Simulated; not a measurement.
# Sn4F8N8H15, r2SCAN: a self-consistent calculation at fixed positions

Program: an electronic-structure code (development build), plane waves with its own PAW datasets. The cell is a crystal's, with a point defect. It was generated, and needn't be a real material.

## Input

Lengths are in Å, energies in eV and positions fractional. Keys for the starting density, mixing and convergence are left out.

```yaml
crystal:
  lattice:
    - [0.018617, 6.519657, -0.015793]
    - [5.411196, -1.614595, -0.00294]
    - [2.778216, 0.031412, -9.680628]
  atoms:
    - { symbol: Sn, position: [0.98841, 0.963906, 0.999248] }
    - { symbol: Sn, position: [0.037568, 0.023181, 0.491052] }
    - { symbol: Sn, position: [0.493946, 0.99165, 0.004721] }
    - { symbol: Sn, position: [0.495356, 0.980581, 0.508289] }
    - { symbol: F, position: [0.436585, 0.757202, 0.369987] }
    - { symbol: F, position: [0.431286, 0.759949, 0.878031] }
    - { symbol: F, position: [0.93309, 0.704458, 0.396223] }
    - { symbol: F, position: [0.931098, 0.741555, 0.882313] }
    - { symbol: F, position: [0.05806, 0.256145, 0.110501] }
    - { symbol: F, position: [0.057709, 0.240593, 0.627177] }
    - { symbol: F, position: [0.568393, 0.225188, 0.130672] }
    - { symbol: F, position: [0.55627, 0.210274, 0.610025] }
    - { symbol: "N", position: [0.283473, 0.185915, 0.394566] }
    - { symbol: "N", position: [0.279674, 0.209505, 0.88916] }
    - { symbol: "N", position: [0.81012, 0.198546, 0.386176] }
    - { symbol: "N", position: [0.781715, 0.183072, 0.898414] }
    - { symbol: "N", position: [0.220119, 0.814491, 0.120812] }
    - { symbol: "N", position: [0.207848, 0.788872, 0.622528] }
    - { symbol: "N", position: [0.712671, 0.771325, 0.103367] }
    - { symbol: "N", position: [0.6925, 0.796953, 0.604577] }
    - { symbol: H, position: [0.305641, 0.237483, 0.284773] }
    - { symbol: H, position: [0.319179, 0.20498, 0.793045] }
    - { symbol: H, position: [0.813672, 0.233562, 0.280012] }
    - { symbol: H, position: [0.823263, 0.214808, 0.787808] }
    - { symbol: H, position: [0.200145, 0.797077, 0.211352] }
    - { symbol: H, position: [0.182651, 0.781236, 0.712085] }
    - { symbol: H, position: [0.70304, 0.762003, 0.231033] }
    - { symbol: H, position: [0.33213, 0.394024, 0.379923] }
    - { symbol: H, position: [0.358565, 0.395787, 0.887519] }
    - { symbol: H, position: [0.844237, 0.410074, 0.393839] }
    - { symbol: H, position: [0.832256, 0.386496, 0.88938] }
    - { symbol: H, position: [0.166732, 0.598462, 0.11702] }
    - { symbol: H, position: [0.145463, 0.608506, 0.605192] }
    - { symbol: H, position: [0.662382, 0.615122, 0.113073] }
    - { symbol: H, position: [0.631418, 0.599431, 0.613736] }
kpoints:
  mp_grid: { grid: [3, 4, 2], shift: [0.0, 0.0, 0.5] }
magnetization:
  spin_polarized: false
scf:
  occupations: { method: fermi_dirac, width: 0.0114 }
  lower_state_search: "off"
hamiltonian:
  pseudopotentials: { kind: paw }
  xc: r2scan
total_charge: 2
basis:
  ecutwfc: 500
```

## Result

- Free energy: -33958.3488 eV per cell, -970.2385 eV per atom (its zero depends on the PAW datasets)
- Energy extrapolated to zero smearing: -33958.3439 eV per cell
- Valence electrons: 165
- k-points at the start of the run: 12
- Spin: not polarised

Electrons near each atom are the smooth valence density's integral over a sphere (radii in Å: Sn 1.40, F 0.96, N 1.02, H 0.66). The spheres may overlap, only waves up to 11 Å⁻¹ are summed, and the values aren't ionic charges.

| Atom | Electrons |
|---|---|
| Sn 1 | 12.77 |
| Sn 2 | 12.90 |
| Sn 3 | 12.70 |
| Sn 4 | 13.00 |
| F 5 | 6.69 |
| F 6 | 6.70 |
| F 7 | 6.67 |
| F 8 | 6.76 |
| F 9 | 6.68 |
| F 10 | 6.71 |
| F 11 | 6.72 |
| F 12 | 6.82 |
| N 13 | 5.51 |
| N 14 | 5.28 |
| N 15 | 5.11 |
| N 16 | 5.23 |
| N 17 | 5.38 |
| N 18 | 5.45 |
| N 19 | 5.40 |
| N 20 | 4.79 |
| H 21 | 0.84 |
| H 22 | 0.96 |
| H 23 | 0.90 |
| H 24 | 0.79 |
| H 25 | 1.21 |
| H 26 | 1.18 |
| H 27 | 0.58 |
| H 28 | 0.80 |
| H 29 | 0.91 |
| H 30 | 0.70 |
| H 31 | 0.83 |
| H 32 | 0.69 |
| H 33 | 0.89 |
| H 34 | 1.40 |
| H 35 | 0.88 |

Long-wave Fourier components of the smooth valence density, as its integral over the cell times exp(-iG·r), in electrons:

| h k l | d, Å | Re | Im |
|---|---|---|---|
| 0 0 1 | 9.677 | 0.26 | -1.37 |
| 1 0 0 | 6.229 | 0.22 | -3.45 |
| 1 0 1 | 5.460 | 1.78 | 4.10 |
| 0 1 1 | 5.227 | 0.07 | 4.53 |
| 0 1 0 | 5.204 | 52.1 | 2.37 |
| 1 0 -1 | 5.041 | -0.91 | 3.29 |
| 0 0 2 | 4.838 | 49.4 | -0.25 |
| 1 -1 0 | 4.741 | -5.07 | -0.92 |
| 1 -1 -1 | 4.610 | 2.49 | -0.41 |
| 0 1 2 | 4.165 | 26.5 | -0.66 |
| 0 1 -1 | 4.131 | 0.37 | 1.77 |
| 1 0 2 | 3.994 | 1.21 | 4.05 |
| 1 -1 1 | 3.976 | 0.61 | 0.07 |
| 1 -1 -2 | 3.753 | 1.53 | -5.73 |

This state isn't known to be the ground state.
